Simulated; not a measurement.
# Se3Y3Rh2Ga4Li2, r2SCAN: a self-consistent calculation at fixed positions

Program: an electronic-structure code (development build), plane waves with its own PAW datasets. The cell is a stack of two films. It was generated, and needn't be a real material.

## Input

Lengths are in Å, energies in eV and positions fractional. Keys for the starting density, mixing and convergence are left out.

```yaml
crystal:
  lattice:
    - [4.241134, 0.014196, -0.013305]
    - [2.108273, -3.64856, -0.053786]
    - [-0.056475, 0.231028, 18.007912]
  atoms:
    - { symbol: Se, position: [0.583401, 0.656969, 0.135506] }
    - { symbol: Se, position: [0.958352, 0.988871, 0.303798] }
    - { symbol: Se, position: [0.312216, 0.332586, 0.476855] }
    - { symbol: "Y", position: [0.989207, 0.006942, 0.048401] }
    - { symbol: "Y", position: [0.291128, 0.266949, 0.23454] }
    - { symbol: "Y", position: [0.615126, 0.624894, 0.39725] }
    - { symbol: Rh, position: [0.743207, 0.176524, 0.761084] }
    - { symbol: Rh, position: [0.02217, 0.566029, 0.940536] }
    - { symbol: Ga, position: [0.426276, 0.836056, 0.701284] }
    - { symbol: Ga, position: [0.777963, 0.173877, 0.91117] }
    - { symbol: Ga, position: [0.702225, 0.194402, 0.58816] }
    - { symbol: Ga, position: [0.06221, 0.554209, 0.788399] }
    - { symbol: Li, position: [0.111091, 0.529752, 0.636612] }
    - { symbol: Li, position: [0.321417, 0.930827, 0.842151] }
kpoints:
  mp_grid: { grid: [5, 5, 1], shift: [0.5, 0.0, 0.0] }
magnetization:
  spin_polarized: false
scf:
  occupations: { method: fermi_dirac, width: 0.0224 }
  lower_state_search: "off"
hamiltonian:
  pseudopotentials: { kind: paw }
  xc: r2scan
basis:
  ecutwfc: 500
```

## Result

- Free energy: -56427.1979 eV per cell, -4030.5141 eV per atom (its zero depends on the PAW datasets)
- Energy extrapolated to zero smearing: -56427.1910 eV per cell
- Valence electrons: 173
- k-points at the start of the run: 13
- Spin: not polarised

Electrons near each atom are the smooth valence density's integral over a sphere (radii in Å: Se 1.40, Y 1.40, Rh 1.40, Ga 1.40, Li 1.40). The spheres may overlap, only waves up to 11 Å⁻¹ are summed, and the values aren't ionic charges.

| Atom | Electrons |
|---|---|
| Se 1 | 15.24 |
| Se 2 | 15.35 |
| Se 3 | 15.23 |
| Y 4 | 8.98 |
| Y 5 | 8.96 |
| Y 6 | 8.87 |
| Rh 7 | 16.49 |
| Rh 8 | 16.41 |
| Ga 9 | 12.06 |
| Ga 10 | 12.44 |
| Ga 11 | 11.89 |
| Ga 12 | 12.33 |
| Li 13 | 2.87 |
| Li 14 | 3.12 |

Long-wave Fourier components of the smooth valence density, as its integral over the cell times exp(-iG·r), in electrons:

| h k l | d, Å | Re | Im |
|---|---|---|---|
| 0 0 1 | 18.003 | 7.89 | 16.5 |
| 0 0 2 | 9.002 | -13.9 | 12.4 |
| 0 0 3 | 6.001 | -2.27 | -5.05 |
| 0 0 4 | 4.501 | 11.7 | 7.75 |
| 1 0 0 | 3.679 | 8.08 | 15.0 |
| 1 1 0 | 3.657 | 14.0 | 15.2 |
| 0 1 0 | 3.655 | -1.56 | -12.8 |
| 1 0 1 | 3.610 | 13.2 | 14.7 |
| 0 0 5 | 3.601 | -15.5 | 23.4 |
| 0 1 -1 | 3.600 | -13.2 | 17.7 |
| 1 0 -1 | 3.599 | 30.9 | 6.15 |
| 1 1 -1 | 3.597 | 15.8 | -7.83 |
| 1 1 1 | 3.571 | -14.1 | -6.55 |
| 0 1 1 | 3.564 | 5.92 | 12.5 |

This state isn't known to be the ground state.
